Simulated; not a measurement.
# Er2F2O2, a composed functional: a self-consistent calculation at fixed positions

Program: an electronic-structure code (development build), plane waves with its own PAW datasets. The cell is a known structure type with other elements put in, at an estimated volume. It was generated, and needn't be a real material.

## Input

Lengths are in Å, energies in eV and positions fractional. Keys for the starting density, mixing and convergence are left out.

```yaml
crystal:
  lattice:
    - [3.692906, 0.0, 0.0]
    - [-1.846453, 3.198152, 0.0]
    - [-1.846453, 1.066051, 6.124048]
  atoms:
    - { symbol: Er, position: [0.2412, 0.7588, 0.7236], spin: 3.0 }
    - { symbol: Er, position: [0.7588, 0.2412, 0.2764], spin: -3.0 }
    - { symbol: F, position: [0.372, 0.628, 0.116] }
    - { symbol: F, position: [0.628, 0.372, 0.884] }
    - { symbol: O, position: [0.117, 0.883, 0.351] }
    - { symbol: O, position: [0.883, 0.117, 0.649] }
kpoints:
  mp_grid: { grid: [3, 3, 2], shift: [0, 0, 0] }
magnetization:
  spin_polarized: true
scf:
  occupations: { method: gaussian, width: 0.0212 }
hamiltonian:
  pseudopotentials: { kind: paw }
  xc: { exchange: pbesol, correlation: pbesol, exx: { coeff: 0.096 } }
basis:
  ecutwfc: 420
```

## Result

The hybrid ran on the mesh above. Its free energy and density were then corrected to a 6×6×3 mesh, by adding the change that a PBEsol run showed between the two meshes.

- Free energy: -26707.1200 eV per cell, -4451.1867 eV per atom (its zero depends on the PAW datasets)
- Valence electrons: 70
- k-points at the start of the run: 8
- Spin: collinear
- Total spin moment of the cell: about 0.0 μB

Electrons near each atom are the smooth valence density's integral over a sphere (radii in Å: Er 1.40, F 0.96, O 0.95). The spheres may overlap, only waves up to 11 Å⁻¹ are summed, and the values aren't ionic charges. The spin moments are the program's own, from other spheres that don't overlap.

| Atom | Electrons | Spin moment, μB |
|---|---|---|
| Er 1 | 20.12 | 2.93 |
| Er 2 | 20.12 | -2.93 |
| F 3 | 6.78 | -0.01 |
| F 4 | 6.78 | 0.01 |
| O 5 | 5.80 | -0.01 |
| O 6 | 5.80 | 0.01 |

Long-wave Fourier components of the smooth valence density, as its integral over the cell times exp(-iG·r), in electrons:

| h k l | d, Å | Re | Im |
|---|---|---|---|
| 0 0 1 | 6.124 | -3.27 | 0.00 |
| 0 1 0 | 3.151 | 0.89 | 0.00 |
| 1 0 0 | 3.151 | 0.89 | 0.00 |
| 1 -1 -1 | 3.151 | 0.89 | 0.00 |
| 0 0 2 | 3.062 | -29.2 | 0.00 |
| 0 1 1 | 3.020 | -28.3 | 0.00 |
| 1 0 -1 | 3.020 | -28.3 | 0.00 |
| 1 -1 0 | 3.020 | -28.3 | 0.00 |
| 0 1 -1 | 2.625 | 7.27 | 0.00 |
| 1 0 1 | 2.625 | 7.27 | 0.00 |
| 1 -1 -2 | 2.625 | 7.27 | 0.00 |
| 0 1 2 | 2.412 | 6.19 | 0.00 |
| 1 0 -2 | 2.412 | 6.19 | 0.00 |
| 1 -1 1 | 2.412 | 6.19 | 0.00 |

This state isn't known to be the ground state. An open f shell has many self-consistent states, and a run often ends in a higher one.
